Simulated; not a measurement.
# BiKF6Rb2, RPBE: a self-consistent calculation at fixed positions

Program: an electronic-structure code (development build), plane waves with its own PAW datasets. The cell is a known structure type with other elements put in, then strained and with its atoms displaced. It was generated, and needn't be a real material.

## Input

Lengths are in Å, energies in eV and positions fractional. Keys for the starting density, mixing and convergence are left out.

```yaml
crystal:
  lattice:
    - [0.030014, 4.526328, 4.662589]
    - [4.832839, -0.072023, 4.764626]
    - [4.809837, 4.605364, -0.049022]
  atoms:
    - { symbol: Bi, position: [4.7e-05, 0.003706, 0.001654] }
    - { symbol: K, position: [0.500061, 0.494769, 0.507116] }
    - { symbol: F, position: [0.766344, 0.249373, 0.222418] }
    - { symbol: F, position: [0.218112, 0.779958, 0.239283] }
    - { symbol: F, position: [0.233437, 0.765708, 0.761236] }
    - { symbol: F, position: [0.759996, 0.247454, 0.761896] }
    - { symbol: F, position: [0.223481, 0.246059, 0.761159] }
    - { symbol: F, position: [0.765192, 0.75354, 0.242642] }
    - { symbol: Rb, position: [0.257384, 0.24673, 0.249427] }
    - { symbol: Rb, position: [0.750527, 0.74416, 0.746475] }
kpoints:
  mp_grid: { grid: [4, 3, 4], shift: [0.0, 0.5, 0.0] }
magnetization:
  spin_polarized: false
scf:
  occupations: { method: fermi_dirac }
  lower_state_search: "off"
hamiltonian:
  pseudopotentials: { kind: paw }
  xc: rpbe
basis:
  ecutwfc: 420
```

## Result

- Free energy: -25374.3498 eV per cell, -2537.4350 eV per atom (its zero depends on the PAW datasets)
- Energy extrapolated to zero smearing: -25374.3498 eV per cell
- Valence electrons: 84
- k-points at the start of the run: 26
- Spin: not polarised

Electrons near each atom are the smooth valence density's integral over a sphere (radii in Å: Bi 1.40, K 1.40, F 0.96, Rb 1.40). The spheres may overlap, only waves up to 11 Å⁻¹ are summed, and the values aren't ionic charges.

| Atom | Electrons |
|---|---|
| Bi 1 | 12.76 |
| K 2 | 7.96 |
| F 3 | 6.70 |
| F 4 | 6.74 |
| F 5 | 6.69 |
| F 6 | 6.72 |
| F 7 | 6.71 |
| F 8 | 6.70 |
| Rb 9 | 7.44 |
| Rb 10 | 7.44 |

Long-wave Fourier components of the smooth valence density, as its integral over the cell times exp(-iG·r), in electrons:

| h k l | d, Å | Re | Im |
|---|---|---|---|
| 0 1 0 | 5.519 | 6.69 | -0.65 |
| 0 0 1 | 5.484 | 7.67 | 0.29 |
| 1 1 1 | 5.404 | 8.47 | -0.21 |
| 1 0 0 | 5.360 | 8.96 | 0.23 |
| 0 1 1 | 4.806 | 18.5 | -2.34 |
| 1 1 0 | 4.736 | 18.5 | -1.39 |
| 1 0 1 | 4.600 | 18.5 | -0.09 |
| 1 2 1 | 3.392 | 12.3 | -1.00 |
| 1 0 -1 | 3.355 | 12.5 | 0.87 |
| 0 1 -1 | 3.354 | 12.2 | 0.11 |
| 1 1 2 | 3.326 | 12.3 | -0.60 |
| 1 -1 0 | 3.320 | 12.4 | -2.40 |
| 2 1 1 | 3.248 | 12.2 | -1.56 |
| 0 2 1 | 2.899 | 1.72 | -0.67 |

This state isn't known to be the ground state.
